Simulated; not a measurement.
# Co4Si2O8, PBE +U: a self-consistent calculation at fixed positions

Program: an electronic-structure code (development build), plane waves with its own PAW datasets. The cell is a known structure type with other elements put in, at an estimated volume. It was generated, and needn't be a real material.

## Input

Lengths are in Å, energies in eV and positions fractional. Keys for the starting density, mixing and convergence are left out.

```yaml
crystal:
  lattice:
    - [0.0, 4.08542126, 4.08542126]
    - [4.08542126, 0.0, 4.08542126]
    - [4.08542126, 4.08542126, 0.0]
  atoms:
    - { symbol: Co, position: [0.625, 0.625, 0.625] }
    - { symbol: Co, position: [0.125, 0.625, 0.625] }
    - { symbol: Co, position: [0.625, 0.625, 0.125] }
    - { symbol: Co, position: [0.625, 0.125, 0.625] }
    - { symbol: Si, position: [0.0, 0.0, 0.0] }
    - { symbol: Si, position: [0.25, 0.25, 0.25] }
    - { symbol: O, position: [0.3688, 0.3688, 0.3688] }
    - { symbol: O, position: [0.3564, 0.8812, 0.8812] }
    - { symbol: O, position: [0.3688, 0.3688, 0.8936] }
    - { symbol: O, position: [0.8812, 0.3564, 0.8812] }
    - { symbol: O, position: [0.8936, 0.3688, 0.3688] }
    - { symbol: O, position: [0.8812, 0.8812, 0.8812] }
    - { symbol: O, position: [0.3688, 0.8936, 0.3688] }
    - { symbol: O, position: [0.8812, 0.8812, 0.3564] }
kpoints:
  mp_grid: { grid: [4, 4, 4], shift: [0.0, 0.0, 0.0] }
magnetization:
  spin_polarized: true
scf:
  occupations: { method: gaussian, width: 0.0208 }
hamiltonian:
  pseudopotentials: { kind: paw }
  xc: pbe
  hubbard:
    projectors: all-electron-ortho-atomic
    sites: [{ species: Co, l: d, u_eff: 1.86 }]
basis:
  ecutwfc: 420
```

## Result

- Free energy: -26314.8907 eV per cell, -1879.6351 eV per atom (its zero depends on the PAW datasets)
- Energy extrapolated to zero smearing: -26314.8907 eV per cell
- Valence electrons: 124
- k-points at the start of the run: 36 (the crystal's symmetry wasn't imposed)
- Spin: collinear
- Total spin moment of the cell: about 12.0 μB

Electrons near each atom are the smooth valence density's integral over a sphere (radii in Å: Co 1.39, Si 1.40, O 0.95). The spheres may overlap, only waves up to 11 Å⁻¹ are summed, and the values aren't ionic charges. The spin moments are the program's own, from other spheres that don't overlap.

| Atom | Electrons | Spin moment, μB |
|---|---|---|
| Co 1 | 16.59 | 2.55 |
| Co 2 | 16.60 | 2.54 |
| Co 3 | 16.60 | 2.54 |
| Co 4 | 16.59 | 2.55 |
| Si 5 | 6.35 | 0.01 |
| Si 6 | 6.35 | 0.01 |
| O 7 | 5.82 | 0.13 |
| O 8 | 5.82 | 0.12 |
| O 9 | 5.82 | 0.12 |
| O 10 | 5.82 | 0.13 |
| O 11 | 5.82 | 0.12 |
| O 12 | 5.82 | 0.13 |
| O 13 | 5.82 | 0.13 |
| O 14 | 5.82 | 0.12 |

Long-wave Fourier components of the smooth valence density, as its integral over the cell times exp(-iG·r), in electrons:

| h k l | d, Å | Re | Im |
|---|---|---|---|
| 0 0 1 | 4.717 | -16.8 | 16.8 |
| 0 1 0 | 4.717 | -16.8 | 16.8 |
| 1 0 0 | 4.717 | -16.8 | 16.8 |
| 1 1 1 | 4.717 | -16.8 | -16.8 |
| 1 0 1 | 4.085 | 0.00 | -0.02 |
| 0 1 -1 | 2.889 | 1.79 | 0.00 |
| 1 0 -1 | 2.889 | 1.72 | 0.00 |
| 1 1 2 | 2.889 | 1.79 | 0.00 |
| 1 2 1 | 2.889 | 1.76 | 0.00 |
| 1 -1 0 | 2.889 | 1.80 | 0.00 |
| 2 1 1 | 2.889 | 1.80 | 0.00 |
| 1 2 2 | 2.464 | 16.7 | -16.7 |
| 2 1 2 | 2.464 | 16.7 | -16.7 |
| 0 1 2 | 2.464 | 16.7 | 16.7 |

This state isn't known to be the ground state.
